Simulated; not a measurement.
# K2Se4Nb, r2SCAN +U with spin-orbit coupling: a self-consistent calculation at fixed positions

Program: an electronic-structure code (development build), plane waves with its own PAW datasets. The cell is a crystal's, with a point defect. It was generated, and needn't be a real material.

## Input

Lengths are in Å, energies in eV and positions fractional. Keys for the starting density, mixing and convergence are left out.

```yaml
crystal:
  lattice:
    - [3.426874, 0.024754, -0.000498]
    - [-1.692, 2.973682, 0.008248]
    - [-0.002438, 0.045229, 16.827109]
  atoms:
    - { symbol: K, position: [0.914697, 0.020229, 0.989762] }
    - { symbol: K, position: [0.962099, 0.956106, 0.498054] }
    - { symbol: Se, position: [0.406183, 0.725383, 0.149383] }
    - { symbol: Se, position: [0.699601, 0.307408, 0.659379] }
    - { symbol: Se, position: [0.217363, 0.551377, 0.3285] }
    - { symbol: Se, position: [0.673877, 0.370532, 0.844351] }
    - { symbol: Nb, position: [0.875174, 0.957262, 0.75921], spin: 1, spin_axis: [0.99997, 0.00722, -0.00015] }
kpoints:
  mp_grid: { grid: [6, 6, 1], shift: [0.0, 0.0, 0.5] }
magnetization:
  noncollinear: true
  spin_orbit: true
scf:
  occupations: { method: fermi_dirac }
hamiltonian:
  pseudopotentials: { kind: paw_fr }
  xc: r2scan
  hubbard:
    projectors: all-electron-ortho-atomic
    sites: [{ species: Nb, l: d, u_eff: 3.71 }]
total_charge: 2
basis:
  ecutwfc: 500
```

## Result

- Free energy: -29556.0716 eV per cell, -4222.2959 eV per atom (its zero depends on the PAW datasets)
- Energy extrapolated to zero smearing: -29556.0115 eV per cell
- Valence electrons: 93
- k-points at the start of the run: 36
- Spin: spinor wavefunctions
- Total spin moment of the cell: about (1.0, 0.0, 0.0) μB

Electrons near each atom are the smooth valence density's integral over a sphere (radii in Å: K 1.40, Se 1.40, Nb 1.40). The spheres may overlap, only waves up to 11 Å⁻¹ are summed, and the values aren't ionic charges. The spin moments are the program's own, under a smooth weight round each atom that overlaps its neighbours', so an atom can show some of a neighbour's spin and they needn't add up to the total.

| Atom | Electrons | Spin moment (x, y, z), μB |
|---|---|---|
| K 1 | 7.85 | 0.00, 0.00, 0.00 |
| K 2 | 7.80 | 0.00, 0.00, 0.00 |
| Se 3 | 14.38 | 0.00, 0.00, 0.00 |
| Se 4 | 15.21 | -0.05, 0.00, 0.00 |
| Se 5 | 14.35 | 0.00, 0.00, 0.00 |
| Se 6 | 15.51 | 0.01, 0.00, 0.00 |
| Nb 7 | 11.57 | 0.71, 0.01, 0.00 |

Eigenvalues of the Hubbard occupation matrices (spin and orbital together):

- Nb 7 4d: 0.18 0.20 0.25 0.31 0.36 0.40 0.47 0.51 0.59 0.74

Long-wave Fourier components of the smooth valence density, as its integral over the cell times exp(-iG·r), in electrons:

| h k l | d, Å | Re | Im |
|---|---|---|---|
| 0 0 1 | 16.827 | 2.88 | 12.8 |
| 0 0 2 | 8.414 | -20.5 | 1.05 |
| 0 0 3 | 5.609 | -1.03 | -7.49 |
| 0 0 4 | 4.207 | -12.2 | -3.73 |
| 0 0 5 | 3.365 | -6.84 | 6.39 |
| 1 0 0 | 2.991 | -1.13 | 12.2 |
| 0 1 0 | 2.986 | -6.82 | -1.67 |
| 1 -1 0 | 2.954 | -7.16 | 7.94 |
| 1 0 1 | 2.946 | -42.9 | 6.07 |
| 1 0 -1 | 2.943 | 27.9 | -0.25 |
| 0 1 1 | 2.943 | 27.0 | 11.2 |
| 0 1 -1 | 2.937 | -22.5 | -3.64 |
| 1 -1 -1 | 2.911 | -24.7 | -1.43 |
| 1 -1 1 | 2.908 | 28.1 | 6.78 |

A later search on this cell and these settings reached a lower state, so the state above isn't the ground state.
